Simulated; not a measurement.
# Al2O4Cu2, r2SCAN +U: a self-consistent calculation at fixed positions

Program: an electronic-structure code (development build), plane waves with its own PAW datasets. The cell is strained, with displaced atoms. It was generated, and needn't be a real material.

## Input

Lengths are in Å, energies in eV and positions fractional. Keys for the starting density, mixing and convergence are left out.

```yaml
crystal:
  lattice:
    - [0.717522, -2.800637, 0.031532]
    - [0.679983, 0.221718, -4.962341]
    - [5.229098, 1.249571, 2.486524]
  atoms:
    - { symbol: Al, position: [0.536205, 0.989909, 0.484512] }
    - { symbol: Al, position: [0.001225, 0.510335, 0.50162] }
    - { symbol: O, position: [0.015258, 0.121524, 0.36395] }
    - { symbol: O, position: [0.520767, 0.640481, 0.36014] }
    - { symbol: O, position: [0.522662, 0.373728, 0.63262] }
    - { symbol: O, position: [0.001797, 0.857247, 0.605606] }
    - { symbol: Cu, position: [0.99083, 0.990161, 0.987992] }
    - { symbol: Cu, position: [0.479551, 0.510273, 0.996195] }
kpoints:
  mp_grid: { grid: [6, 4, 3], shift: [0.5, 0.0, 0.0] }
magnetization:
  spin_polarized: true
scf:
  occupations: { method: fermi_dirac }
hamiltonian:
  pseudopotentials: { kind: paw }
  xc: r2scan
  hubbard:
    projectors: all-electron-ortho-atomic
    sites: [{ species: Cu, l: d, u_eff: 2.24 }]
basis:
  ecutwfc: 500
```

## Result

- Free energy: -16620.9099 eV per cell, -2077.6137 eV per atom (its zero depends on the PAW datasets)
- Energy extrapolated to zero smearing: -16620.9098 eV per cell
- Valence electrons: 68
- k-points at the start of the run: 36
- Spin: collinear, with every site's spin moment under 0.01 μB

Electrons near each atom are the smooth valence density's integral over a sphere (radii in Å: Al 1.40, O 0.95, Cu 1.40). The spheres may overlap, only waves up to 11 Å⁻¹ are summed, and the values aren't ionic charges.

| Atom | Electrons |
|---|---|
| Al 1 | 5.31 |
| Al 2 | 4.89 |
| O 3 | 5.92 |
| O 4 | 5.97 |
| O 5 | 5.91 |
| O 6 | 6.02 |
| Cu 7 | 18.23 |
| Cu 8 | 18.35 |

Long-wave Fourier components of the smooth valence density, as the integral over the cell of the density times exp(-iG·r), in electrons:

| h k l | d, Å | Re | Im |
|---|---|---|---|
| 0 0 1 | 5.675 | 15.7 | 0.61 |
| 0 1 0 | 4.803 | 0.06 | 3.16 |
| 0 1 -1 | 4.327 | -1.05 | 1.29 |
| 0 1 1 | 3.238 | 0.00 | 0.76 |
| 1 0 0 | 2.890 | 0.20 | -0.15 |
| 0 0 2 | 2.837 | 28.3 | 2.92 |
| 0 1 -2 | 2.822 | 1.18 | 0.44 |
| 1 0 1 | 2.591 | -0.84 | -1.14 |
| 1 0 -1 | 2.561 | -0.23 | -1.79 |
| 1 -1 0 | 2.493 | 36.8 | 1.36 |
| 0 2 -1 | 2.481 | 38.4 | -1.87 |
| 1 1 0 | 2.460 | 36.2 | 1.55 |
| 1 -1 1 | 2.431 | 26.9 | 3.65 |
| 0 2 0 | 2.401 | 24.4 | -0.08 |

This state isn't known to be the ground state.
